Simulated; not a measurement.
# F5VHf, PBE: a self-consistent calculation at fixed positions

Program: an electronic-structure code (development build), plane waves with its own PAW datasets. The cell is a crystal's, with a point defect. It was generated, and needn't be a real material.

## Input

Lengths are in Å, energies in eV and positions fractional. Keys for the starting density, mixing and convergence are left out.

```yaml
crystal:
  lattice:
    - [-0.09093, 4.223125, 4.183228]
    - [3.980097, 0.04595, 4.046348]
    - [3.915482, 4.02163, 0.110565]
  atoms:
    - { symbol: F, position: [0.25105, 0.237334, 0.746602] }
    - { symbol: F, position: [0.735385, 0.733001, 0.249522] }
    - { symbol: F, position: [0.233329, 0.745029, 0.776519] }
    - { symbol: F, position: [0.27288, 0.740986, 0.226749] }
    - { symbol: F, position: [0.768032, 0.25219, 0.721041] }
    - { symbol: V, position: [0.501936, 0.490344, 0.537776] }
    - { symbol: Hf, position: [0.002841, 0.995282, 0.020711] }
kpoints:
  mp_grid: { grid: [4, 4, 4], shift: [0.5, 0.0, 0.0] }
magnetization:
  spin_polarized: true
  magnetic_field: 6.97
scf:
  occupations: { method: fermi_dirac, width: 0.0333 }
hamiltonian:
  pseudopotentials: { kind: paw }
  xc: pbe
basis:
  ecutwfc: 420
```

## Result

- Free energy: -22681.0218 eV per cell, -3240.1460 eV per atom (its zero depends on the PAW datasets)
- Energy extrapolated to zero smearing: -22681.0196 eV per cell
- Valence electrons: 74
- k-points at the start of the run: 32
- Spin: collinear
- Total spin moment of the cell: about 3.9 μB

Electrons near each atom are the smooth valence density's integral over a sphere (radii in Å: F 0.96, V 1.40, Hf 1.40). The spheres may overlap, only waves up to 11 Å⁻¹ are summed, and the values aren't ionic charges. The spin moments are the program's own, from other spheres that don't overlap.

| Atom | Electrons | Spin moment, μB |
|---|---|---|
| F 1 | 6.75 | 0.01 |
| F 2 | 6.74 | 0.02 |
| F 3 | 6.78 | 0.03 |
| F 4 | 6.74 | 0.01 |
| F 5 | 6.75 | 0.03 |
| V 6 | 12.50 | 2.02 |
| Hf 7 | 24.13 | 0.13 |

Long-wave Fourier components of the smooth valence density, as its integral over the cell times exp(-iG·r), in electrons:

| h k l | d, Å | Re | Im |
|---|---|---|---|
| 1 0 0 | 4.839 | 10.7 | -6.52 |
| 1 1 1 | 4.697 | 10.4 | 5.68 |
| 0 1 0 | 4.630 | 9.95 | 6.26 |
| 0 0 1 | 4.532 | 11.5 | 5.82 |
| 1 0 1 | 4.091 | 35.7 | -5.59 |
| 1 1 0 | 4.054 | 36.1 | -1.45 |
| 0 1 1 | 3.991 | 47.5 | 0.74 |
| 2 1 1 | 2.971 | 9.09 | -4.93 |
| 1 -1 0 | 2.913 | 19.8 | -0.76 |
| 1 0 -1 | 2.851 | 18.9 | -1.19 |
| 1 2 1 | 2.837 | 19.5 | -4.24 |
| 1 1 2 | 2.804 | 18.2 | -6.98 |
| 0 1 -1 | 2.796 | 8.22 | 6.71 |
| 2 0 1 | 2.530 | 7.81 | -5.62 |

This state isn't known to be the ground state.
